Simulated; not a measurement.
# AuOK3, r2SCAN: a self-consistent calculation at fixed positions

Program: an electronic-structure code (development build), plane waves with its own PAW datasets. The cell is strained, with displaced atoms. It was generated, and needn't be a real material.

## Input

Lengths are in Å, energies in eV and positions fractional. Keys for the starting density, mixing and convergence are left out.

```yaml
crystal:
  lattice:
    - [5.402254, 0.020323, -0.058046]
    - [0.020323, 5.248234, -0.004471]
    - [-0.058046, -0.004471, 5.315499]
  atoms:
    - { symbol: Au, position: [0.029469, 0.998039, 0.01827] }
    - { symbol: O, position: [0.486832, 0.492576, 0.530338] }
    - { symbol: K, position: [0.485144, 0.488042, 0.983812] }
    - { symbol: K, position: [0.985488, 0.502554, 0.474283] }
    - { symbol: K, position: [0.474685, 0.025272, 0.47115] }
kpoints:
  mp_grid: { grid: [4, 4, 4], shift: [0.0, 0.0, 0.5] }
magnetization:
  spin_polarized: false
scf:
  occupations: { method: gaussian, width: 0.1771 }
  lower_state_search: "off"
hamiltonian:
  pseudopotentials: { kind: paw }
  xc: r2scan
basis:
  ecutwfc: 500
```

## Result

- Free energy: -18360.8478 eV per cell, -3672.1696 eV per atom (its zero depends on the PAW datasets)
- Energy extrapolated to zero smearing: -18360.8478 eV per cell
- Valence electrons: 52
- k-points at the start of the run: 32
- Spin: not polarised

Electrons near each atom are the smooth valence density's integral over a sphere (radii in Å: Au 1.40, O 0.95, K 1.40). The spheres may overlap, only waves up to 11 Å⁻¹ are summed, and the values aren't ionic charges.

| Atom | Electrons |
|---|---|
| Au 1 | 17.79 |
| O 2 | 5.56 |
| K 3 | 7.89 |
| K 4 | 7.85 |
| K 5 | 7.88 |

Long-wave Fourier components of the smooth valence density, as the integral over the cell of the density times exp(-iG·r), in electrons:

| h k l | d, Å | Re | Im |
|---|---|---|---|
| 1 0 0 | 5.401 | 3.00 | -4.69 |
| 0 0 1 | 5.315 | 3.33 | -2.49 |
| 0 1 0 | 5.248 | 3.08 | -1.60 |
| 1 0 -1 | 3.830 | 13.3 | 0.80 |
| 1 1 0 | 3.778 | 13.1 | -1.19 |
| 1 -1 0 | 3.750 | 13.4 | -4.94 |
| 1 0 1 | 3.748 | 12.6 | -5.36 |
| 0 1 -1 | 3.737 | 13.3 | 4.09 |
| 0 1 1 | 3.731 | 13.2 | -2.53 |
| 1 1 -1 | 3.103 | 23.2 | -3.20 |
| 1 -1 -1 | 3.084 | 23.0 | -2.05 |
| 1 1 1 | 3.056 | 21.9 | 0.38 |
| 1 -1 1 | 3.044 | 21.3 | 1.44 |
| 2 0 0 | 2.701 | 27.4 | -0.06 |

This state isn't known to be the ground state.
